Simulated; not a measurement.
# Ge8As4, r2SCAN: a self-consistent calculation at fixed positions

Program: an electronic-structure code (development build), plane waves with its own PAW datasets. The cell is a known structure type with other elements put in, at an estimated volume. It was generated, and needn't be a real material.

## Input

Lengths are in Å, energies in eV and positions fractional. Keys for the starting density, mixing and convergence are left out.

```yaml
crystal:
  lattice:
    - [6.526677, 0.0, 0.0]
    - [0.0, 3.550932, 0.0]
    - [0.0, 0.0, 8.830513]
  atoms:
    - { symbol: Ge, position: [0.865, 0.25, 0.0407] }
    - { symbol: Ge, position: [0.635, 0.75, 0.5407] }
    - { symbol: Ge, position: [0.365, 0.25, 0.4593] }
    - { symbol: Ge, position: [0.135, 0.75, 0.9593] }
    - { symbol: As, position: [0.2498, 0.25, 0.1716] }
    - { symbol: As, position: [0.2502, 0.75, 0.6716] }
    - { symbol: As, position: [0.7498, 0.25, 0.3284] }
    - { symbol: As, position: [0.7502, 0.75, 0.8284] }
    - { symbol: Ge, position: [0.9369, 0.25, 0.6319] }
    - { symbol: Ge, position: [0.5631, 0.75, 0.1319] }
    - { symbol: Ge, position: [0.4369, 0.25, 0.8681] }
    - { symbol: Ge, position: [0.0631, 0.75, 0.3681] }
kpoints:
  mp_grid: { grid: [3, 5, 2], shift: [0.5, 0.0, 0.5] }
magnetization:
  spin_polarized: false
scf:
  occupations: { method: cold, width: 0.0112 }
  lower_state_search: "off"
hamiltonian:
  pseudopotentials: { kind: paw }
  xc: r2scan
basis:
  ecutwfc: 500
```

## Result

- Free energy: -53873.8857 eV per cell, -4489.4905 eV per atom (its zero depends on the PAW datasets)
- Energy extrapolated to zero smearing: -53873.8854 eV per cell
- Valence electrons: 172
- k-points at the start of the run: 6
- Spin: not polarised

Electrons near each atom are the smooth valence density's integral over a sphere (radii in Å: Ge 1.40, As 1.40). The spheres may overlap, only waves up to 11 Å⁻¹ are summed, and the values aren't ionic charges.

| Atom | Electrons |
|---|---|
| Ge 1 | 13.06 |
| Ge 2 | 13.06 |
| Ge 3 | 13.06 |
| Ge 4 | 13.06 |
| As 5 | 14.12 |
| As 6 | 14.12 |
| As 7 | 14.12 |
| As 8 | 14.12 |
| Ge 9 | 12.86 |
| Ge 10 | 12.86 |
| Ge 11 | 12.86 |
| Ge 12 | 12.86 |

Long-wave Fourier components of the smooth valence density, as its integral over the cell times exp(-iG·r), in electrons:

| h k l | d, Å | Re | Im |
|---|---|---|---|
| 1 0 1 | 5.249 | 0.85 | 0.00 |
| 1 0 -1 | 5.249 | 0.85 | 0.00 |
| 0 0 2 | 4.415 | 9.11 | 0.00 |
| 1 0 2 | 3.657 | -5.43 | 0.00 |
| 1 0 -2 | 3.657 | 5.43 | 0.00 |
| 0 1 1 | 3.295 | -17.9 | 0.00 |
| 0 1 -1 | 3.295 | 17.9 | 0.00 |
| 2 0 0 | 3.263 | -19.0 | 0.00 |
| 2 0 1 | 3.061 | -10.8 | 0.00 |
| 2 0 -1 | 3.061 | 10.8 | 0.00 |
| 1 1 1 | 2.941 | -1.01 | 0.00 |
| 1 1 -1 | 2.941 | -1.01 | 0.00 |
| 1 -1 1 | 2.941 | 1.01 | 0.00 |
| 1 -1 -1 | 2.941 | 1.01 | 0.00 |

This state isn't known to be the ground state.
